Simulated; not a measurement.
# CH3F, a composed functional: a self-consistent calculation at fixed positions

Program: an electronic-structure code (development build), plane waves with its own PAW datasets. The system is an isolated atom, molecule or cluster in a periodic box.

## Input

Lengths are in Å, energies in eV and positions fractional. Keys for the starting density, mixing and convergence are left out.

```yaml
crystal:
  lattice:
    - [12.482674, 0.0, 0.0]
    - [0.0, 12.882801, 0.0]
    - [0.0, 0.0, 12.673217]
  atoms:
    - { symbol: C, position: [0.52577089, 0.519574725, 0.514502495] }
    - { symbol: H, position: [0.563063983, 0.528954104, 0.430366628] }
    - { symbol: H, position: [0.436936017, 0.532077838, 0.496575561] }
    - { symbol: H, position: [0.550238865, 0.576634781, 0.569633372] }
    - { symbol: F, position: [0.534972283, 0.423365219, 0.547672277] }
kpoints:
  mp_grid: { grid: [1, 1, 1], shift: [0, 0, 0] }
magnetization:
  spin_polarized: false
scf:
  occupations: { method: cold, width: 0.0278 }
hamiltonian:
  pseudopotentials: { kind: paw }
  xc: { preset: r2scan0, exx: 0.239 }
basis:
  ecutwfc: 500
```

## Result

- Free energy: -1108.4346 eV per cell, -221.6869 eV per atom (its zero depends on the PAW datasets)
- Valence electrons: 14
- k-points at the start of the run: 1
- Spin: not polarised

Electrons near each atom are the smooth valence density's integral over a sphere (radii in Å: C 1.06, H 0.66, F 0.96). The spheres may overlap, only waves up to 11 Å⁻¹ are summed, and the values aren't ionic charges.

| Atom | Electrons |
|---|---|
| C 1 | 4.98 |
| H 2 | 0.80 |
| H 3 | 0.84 |
| H 4 | 0.93 |
| F 5 | 6.94 |

Long-wave Fourier components of the smooth valence density, as its integral over the cell times exp(-iG·r), in electrons:

| h k l | d, Å | Re | Im |
|---|---|---|---|
| 0 1 0 | 12.883 | -12.7 | -2.02 |
| 0 0 1 | 12.673 | -13.2 | 2.40 |
| 1 0 0 | 12.483 | -13.3 | 2.44 |
| 0 1 1 | 9.034 | 12.8 | -0.18 |
| 0 1 -1 | 9.034 | 11.2 | 3.99 |
| 1 1 0 | 8.965 | 12.6 | -0.21 |
| 1 -1 0 | 8.965 | 11.5 | -4.15 |
| 1 0 1 | 8.893 | 12.0 | -4.58 |
| 1 0 -1 | 8.893 | 13.0 | 0.05 |
| 1 1 1 | 7.319 | -12.2 | 2.35 |
| 1 1 -1 | 7.319 | -11.5 | -2.03 |
| 1 -1 1 | 7.319 | -9.68 | 5.72 |
| 1 -1 -1 | 7.319 | -12.1 | 2.04 |
| 0 2 0 | 6.441 | 9.32 | 3.29 |

This state isn't known to be the ground state.
